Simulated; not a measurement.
# Fe3Ru, r2SCAN +U: a self-consistent calculation at fixed positions

Program: an electronic-structure code (development build), plane waves with its own PAW datasets. The cell is a known structure type with other elements put in, then strained and with its atoms displaced. It was generated, and needn't be a real material.

## Input

Lengths are in Å, energies in eV and positions fractional. Keys for the starting density, mixing and convergence are left out.

```yaml
crystal:
  lattice:
    - [3.853431, 0.030721, 0.041349]
    - [0.030721, 3.836039, -0.007925]
    - [0.041349, -0.007925, 3.793406]
  atoms:
    - { symbol: Fe, position: [0.938173, 0.521759, 0.45915] }
    - { symbol: Fe, position: [0.501079, 0.008962, 0.50074] }
    - { symbol: Fe, position: [0.484195, 0.502534, 0.041135] }
    - { symbol: Ru, position: [0.9781, 0.010944, 0.002382] }
kpoints:
  mp_grid: { grid: [5, 5, 5], shift: [0.0, 0.0, 0.0] }
magnetization:
  spin_polarized: false
scf:
  occupations: { method: fermi_dirac }
  lower_state_search: "off"
hamiltonian:
  pseudopotentials: { kind: paw }
  xc: r2scan
  hubbard:
    projectors: all-electron-ortho-atomic
    sites:
      - { species: Fe, l: d, u_eff: 3.48 }
      - { species: Ru, l: d, u_eff: 1.74 }
basis:
  ecutwfc: 500
```

## Result

- Free energy: -19332.2099 eV per cell, -4833.0525 eV per atom (its zero depends on the PAW datasets)
- Energy extrapolated to zero smearing: -19332.1424 eV per cell
- Valence electrons: 64
- k-points at the start of the run: 63
- Spin: not polarised

Electrons near each atom are the smooth valence density's integral over a sphere (radii in Å: Fe 1.40, Ru 1.40). The spheres may overlap, only waves up to 11 Å⁻¹ are summed, and the values aren't ionic charges.

| Atom | Electrons |
|---|---|
| Fe 1 | 15.67 |
| Fe 2 | 15.61 |
| Fe 3 | 15.62 |
| Ru 4 | 15.13 |

Eigenvalues of the Hubbard occupation matrices (for one spin):

- Fe 1 3d: 0.26 0.34 0.90 0.92 0.94
- Fe 2 3d: 0.19 0.40 0.92 0.93 0.93
- Fe 3 3d: 0.25 0.32 0.91 0.92 0.95
- Ru 4 4d: 0.71 0.73 0.76 0.79 0.80

Long-wave Fourier components of the smooth valence density, as its integral over the cell times exp(-iG·r), in electrons:

| h k l | d, Å | Re | Im |
|---|---|---|---|
| 1 0 0 | 3.852 | -2.22 | 5.32 |
| 0 1 0 | 3.836 | -1.14 | 0.43 |
| 0 0 1 | 3.793 | -1.26 | -6.67 |
| 1 1 0 | 2.740 | -1.61 | -0.50 |
| 1 0 1 | 2.732 | 0.27 | -3.85 |
| 0 1 -1 | 2.703 | -2.50 | -6.61 |
| 1 -1 0 | 2.697 | -0.82 | -2.87 |
| 0 1 1 | 2.691 | -1.69 | 4.10 |
| 1 0 -1 | 2.674 | -1.31 | -3.84 |
| 1 1 1 | 2.234 | 33.2 | 2.65 |
| 1 -1 1 | 2.217 | 31.4 | 6.85 |
| 1 1 -1 | 2.208 | 33.6 | 3.07 |
| 1 -1 -1 | 2.179 | 32.7 | 7.65 |
| 2 0 0 | 1.926 | 26.9 | 8.56 |

A later search on this cell and these settings reached a state 169 meV per atom lower, so the state above isn't the ground state.
